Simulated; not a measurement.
# Fe3Si, PBEsol: a self-consistent calculation at fixed positions

Program: an electronic-structure code (development build), plane waves with its own PAW datasets. The cell matches entry 9015475 of the Crystallography Open Database, at 0.977 times its volume per atom.

## Input

Lengths are in Å, energies in eV and positions fractional. Keys for the starting density, mixing and convergence are left out.

```yaml
crystal:
  lattice:
    - [0.0, 2.80931946, 2.80931946]
    - [2.80931946, 0.0, 2.80931946]
    - [2.80931946, 2.80931946, 0.0]
  atoms:
    - { symbol: Fe, position: [0.5, 0.5, 0.5], spin: 4, spin_axis: [-0.63702, 0.76975, 0.04114] }
    - { symbol: Fe, position: [0.25, 0.25, 0.25], spin: 4, spin_axis: [0.07864, -0.98229, -0.17006] }
    - { symbol: Fe, position: [0.75, 0.75, 0.75], spin: 4, spin_axis: [-0.02117, -0.59935, -0.80021] }
    - { symbol: Si, position: [0.0, 0.0, 0.0] }
kpoints:
  mp_grid: { grid: [6, 6, 6], shift: [0.0, 0.0, 0.0] }
magnetization:
  noncollinear: true
  spin_orbit: false
scf:
  occupations: { method: fermi_dirac }
hamiltonian:
  pseudopotentials: { kind: paw }
  xc: pbesol
basis:
  ecutwfc: 420
```

## Result

- Free energy: -13969.5689 eV per cell, -3492.3922 eV per atom (its zero depends on the PAW datasets)
- Energy extrapolated to zero smearing: -13969.5163 eV per cell
- Valence electrons: 52
- k-points at the start of the run: 22
- Spin: spinor wavefunctions
- Total spin moment of the cell: about (-4.3, 0.7, -2.2) μB

Electrons near each atom are the smooth valence density's integral over a sphere (radii in Å: Fe 1.40, Si 1.40). The spheres may overlap, only waves up to 11 Å⁻¹ are summed, and the values aren't ionic charges. The spin moments are the program's own, under a smooth weight round each atom that overlaps its neighbours', so an atom can show some of a neighbour's spin and they needn't add up to the total.

| Atom | Electrons | Spin moment (x, y, z), μB |
|---|---|---|
| Fe 1 | 16.10 | -2.14, 0.32, -1.09 |
| Fe 2 | 16.26 | -1.10, 0.17, -0.56 |
| Fe 3 | 16.26 | -1.10, 0.17, -0.56 |
| Si 4 | 3.91 | 0.02, 0.00, 0.01 |

Long-wave Fourier components of the smooth valence density, as its integral over the cell times exp(-iG·r), in electrons:

| h k l | d, Å | Re | Im |
|---|---|---|---|
| 0 1 0 | 3.244 | -10.6 | 0.00 |
| 1 0 0 | 3.244 | -10.6 | 0.00 |
| 1 1 1 | 3.244 | -10.6 | 0.00 |
| 0 0 1 | 3.244 | -10.6 | 0.00 |
| 0 1 1 | 2.809 | -10.2 | 0.00 |
| 1 0 1 | 2.809 | -10.2 | 0.00 |
| 1 1 0 | 2.809 | -10.2 | 0.00 |
| 1 -1 0 | 1.986 | 24.9 | 0.00 |
| 1 2 1 | 1.986 | 24.9 | 0.00 |
| 2 1 1 | 1.986 | 24.9 | 0.00 |
| 0 1 -1 | 1.986 | 24.9 | 0.00 |
| 1 0 -1 | 1.986 | 24.9 | 0.00 |
| 1 1 2 | 1.986 | 24.9 | 0.00 |
| 0 2 1 | 1.694 | -7.13 | 0.00 |

This state isn't known to be the ground state.
